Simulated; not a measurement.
# Cd6Lu2, a composed functional: a self-consistent calculation at fixed positions

Program: an electronic-structure code (development build), plane waves with its own PAW datasets. The cell is disordered. It was generated, and needn't be a real material.

## Input

Lengths are in Å, energies in eV and positions fractional. Keys for the starting density, mixing and convergence are left out.

```yaml
crystal:
  lattice:
    - [5.5363, -0.256974, 0.378992]
    - [0.081396, 5.355786, 0.05188]
    - [0.754634, 0.630385, 6.236105]
  atoms:
    - { symbol: Cd, position: [0.807215, 0.601764, 0.327716] }
    - { symbol: Cd, position: [0.136121, 0.069372, 0.754926] }
    - { symbol: Cd, position: [0.747361, 0.369629, 0.743803] }
    - { symbol: Cd, position: [0.674847, 0.872652, 0.702254] }
    - { symbol: Lu, position: [0.034766, 0.120897, 0.229913] }
    - { symbol: Lu, position: [0.364652, 0.644982, 0.121031] }
    - { symbol: Cd, position: [0.291198, 0.559795, 0.609845] }
    - { symbol: Cd, position: [0.501458, 0.180222, 0.395388] }
kpoints:
  mp_grid: { grid: [4, 4, 3], shift: [0.0, 0.0, 0.0] }
magnetization:
  spin_polarized: false
scf:
  occupations: { method: tetrahedron }
  lower_state_search: "off"
hamiltonian:
  pseudopotentials: { kind: paw }
  xc:
    exchange: { pbe: { weight: 1.0, kappa: 0.596, mu: 0.1755 } }
    correlation: lda
basis:
  ecutwfc: 420
```

## Result

- Free energy: -79114.2219 eV per cell, -9889.2777 eV per atom (its zero depends on the PAW datasets)
- Valence electrons: 170
- k-points at the start of the run: 26
- Spin: not polarised

Electrons near each atom are the smooth valence density's integral over a sphere (radii in Å: Cd 1.40, Lu 1.40). The spheres may overlap, only waves up to 11 Å⁻¹ are summed, and the values aren't ionic charges.

| Atom | Electrons |
|---|---|
| Cd 1 | 19.01 |
| Cd 2 | 18.93 |
| Cd 3 | 18.90 |
| Cd 4 | 18.98 |
| Lu 5 | 22.93 |
| Lu 6 | 22.89 |
| Cd 7 | 18.89 |
| Cd 8 | 19.04 |

Long-wave Fourier components of the smooth valence density, as its integral over the cell times exp(-iG·r), in electrons:

| h k l | d, Å | Re | Im |
|---|---|---|---|
| 0 0 1 | 6.164 | -22.9 | -0.02 |
| 1 0 0 | 5.455 | -5.65 | -1.62 |
| 0 1 0 | 5.316 | -4.28 | -4.35 |
| 1 0 1 | 4.525 | -0.41 | -17.1 |
| 0 1 1 | 4.285 | 3.22 | 15.3 |
| 1 -1 0 | 3.910 | 16.8 | 13.1 |
| 0 1 -1 | 3.808 | 2.09 | 2.93 |
| 1 0 -1 | 3.752 | 16.9 | -6.71 |
| 1 1 0 | 3.712 | 20.5 | -19.5 |
| 1 1 1 | 3.524 | 20.2 | -21.5 |
| 1 -1 1 | 3.373 | -1.65 | 9.37 |
| 1 -1 -1 | 3.235 | 7.98 | 22.1 |
| 0 0 2 | 3.082 | -56.3 | -18.3 |
| 1 0 2 | 2.927 | -54.8 | -14.0 |

This state isn't known to be the ground state.
